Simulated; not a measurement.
# Se4Nb2Na2, PBE with spin-orbit coupling: a self-consistent calculation at fixed positions

Program: an electronic-structure code (development build), plane waves with its own PAW datasets. The cell is strained, with displaced atoms. It was generated, and needn't be a real material.

## Input

Lengths are in Å, energies in eV and positions fractional. Keys for the starting density, mixing and convergence are left out.

```yaml
crystal:
  lattice:
    - [1.740191, 2.974408, 0.023787]
    - [-1.697126, 2.949545, 0.005557]
    - [0.08059, 0.074893, 15.21766]
  atoms:
    - { symbol: Se, position: [0.32289, 0.333839, 0.140548] }
    - { symbol: Se, position: [0.682515, 0.638169, 0.640456] }
    - { symbol: Se, position: [0.344996, 0.331903, 0.357131] }
    - { symbol: Se, position: [0.668871, 0.66743, 0.860574] }
    - { symbol: Nb, position: [0.001372, 0.000854, 0.251051], spin: 1, spin_axis: [0.0053, 0.00492, 0.99997] }
    - { symbol: Nb, position: [0.995612, 0.993649, 0.75379], spin: 1, spin_axis: [0.0053, 0.00492, 0.99997] }
    - { symbol: Na, position: [0.976563, 0.001518, 0.998259] }
    - { symbol: Na, position: [0.006661, 0.015422, 0.500416] }
kpoints:
  mp_grid: { grid: [6, 6, 2], shift: [0.0, 0.5, 0.0] }
magnetization:
  noncollinear: true
  spin_orbit: true
scf:
  occupations: { method: fermi_dirac }
hamiltonian:
  pseudopotentials: { kind: paw_fr }
  xc: pbe
basis:
  ecutwfc: 420
```

## Result

- Free energy: -33964.1709 eV per cell, -4245.5214 eV per atom (its zero depends on the PAW datasets)
- Energy extrapolated to zero smearing: -33964.1672 eV per cell
- Valence electrons: 108
- k-points at the start of the run: 72
- Spin: spinor wavefunctions, with every site's spin moment under 0.01 μB

Electrons near each atom are the smooth valence density's integral over a sphere (radii in Å: Se 1.40, Nb 1.40, Na 1.40). The spheres may overlap, only waves up to 11 Å⁻¹ are summed, and the values aren't ionic charges.

| Atom | Electrons |
|---|---|
| Se 1 | 15.24 |
| Se 2 | 15.21 |
| Se 3 | 15.30 |
| Se 4 | 15.30 |
| Nb 5 | 11.53 |
| Nb 6 | 11.49 |
| Na 7 | 8.32 |
| Na 8 | 8.31 |

Long-wave Fourier components of the smooth valence density, as its integral over the cell times exp(-iG·r), in electrons:

| h k l | d, Å | Re | Im |
|---|---|---|---|
| 0 0 1 | 15.216 | 0.47 | -0.11 |
| 0 0 2 | 7.608 | -18.3 | 0.78 |
| 0 0 3 | 5.072 | -0.11 | 1.16 |
| 0 0 4 | 3.804 | -14.7 | -1.15 |
| 0 0 5 | 3.043 | -0.53 | 0.74 |
| 1 0 0 | 2.991 | 6.01 | 1.48 |
| 1 1 0 | 2.962 | 5.45 | 0.03 |
| 0 1 0 | 2.954 | 3.43 | -1.60 |
| 1 0 1 | 2.943 | -29.2 | 1.50 |
| 1 0 -1 | 2.928 | 29.6 | -0.56 |
| 1 1 1 | 2.912 | 27.0 | 2.32 |
| 0 1 -1 | 2.902 | 29.0 | 2.36 |
| 1 1 -1 | 2.902 | -29.5 | 1.21 |
| 0 1 1 | 2.898 | -27.0 | 0.23 |

This state isn't known to be the ground state.
